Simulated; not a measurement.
# Se2Na4, a composed functional: a self-consistent calculation at fixed positions

Program: an electronic-structure code (development build), plane waves with its own PAW datasets. The cell is strained, with displaced atoms. It was generated, and needn't be a real material.

## Input

Lengths are in Å, energies in eV and positions fractional. Keys for the starting density, mixing and convergence are left out.

```yaml
crystal:
  lattice:
    - [-3.548876, 0.035609, 3.432429]
    - [3.476247, 0.003863, 3.3598]
    - [-0.031746, 6.920106, 0.039472]
  atoms:
    - { symbol: Se, position: [0.96454, 0.933138, 0.96206] }
    - { symbol: Se, position: [0.530191, 0.479296, 0.45814] }
    - { symbol: Na, position: [0.911781, 0.470687, 0.190793] }
    - { symbol: Na, position: [0.474186, 0.914404, 0.727187] }
    - { symbol: Na, position: [0.060604, 0.569839, 0.793431] }
    - { symbol: Na, position: [0.502733, 0.974705, 0.268327] }
kpoints:
  mp_grid: { grid: [4, 4, 3], shift: [0.5, 0.5, 0.0] }
magnetization:
  spin_polarized: false
scf:
  occupations: { method: fermi_dirac }
  lower_state_search: "off"
hamiltonian:
  pseudopotentials: { kind: paw }
  xc: { exchange: r2scan, correlation: pbesol }
basis:
  ecutwfc: 500
```

## Result

- Free energy: -16935.7824 eV per cell, -2822.6304 eV per atom (its zero depends on the PAW datasets)
- Energy extrapolated to zero smearing: -16935.7824 eV per cell
- Valence electrons: 68
- k-points at the start of the run: 24
- Spin: not polarised

Electrons near each atom are the smooth valence density's integral over a sphere (radii in Å: Se 1.40, Na 1.40). The spheres may overlap, only waves up to 11 Å⁻¹ are summed, and the values aren't ionic charges.

| Atom | Electrons |
|---|---|
| Se 1 | 15.20 |
| Se 2 | 15.09 |
| Na 3 | 8.35 |
| Na 4 | 8.25 |
| Na 5 | 8.59 |
| Na 6 | 8.28 |

Long-wave Fourier components of the smooth valence density, as its integral over the cell times exp(-iG·r), in electrons:

| h k l | d, Å | Re | Im |
|---|---|---|---|
| 0 0 1 | 6.920 | 3.11 | -0.17 |
| 1 0 0 | 4.934 | -1.68 | 5.85 |
| 0 1 0 | 4.832 | -1.40 | 10.9 |
| 1 0 1 | 4.045 | 38.1 | 8.45 |
| 1 0 -1 | 3.990 | 23.0 | -5.91 |
| 0 1 1 | 3.965 | 9.23 | 12.0 |
| 0 1 -1 | 3.958 | 26.1 | 0.92 |
| 1 -1 0 | 3.512 | -3.72 | -5.33 |
| 0 0 2 | 3.460 | -3.66 | 10.0 |
| 1 1 0 | 3.395 | -0.81 | 1.32 |
| 1 -1 1 | 3.143 | -5.61 | -0.68 |
| 1 -1 -1 | 3.120 | 1.53 | 0.08 |
| 1 1 1 | 3.062 | -10.9 | 8.49 |
| 1 1 -1 | 3.035 | 3.74 | 6.52 |

This state isn't known to be the ground state.
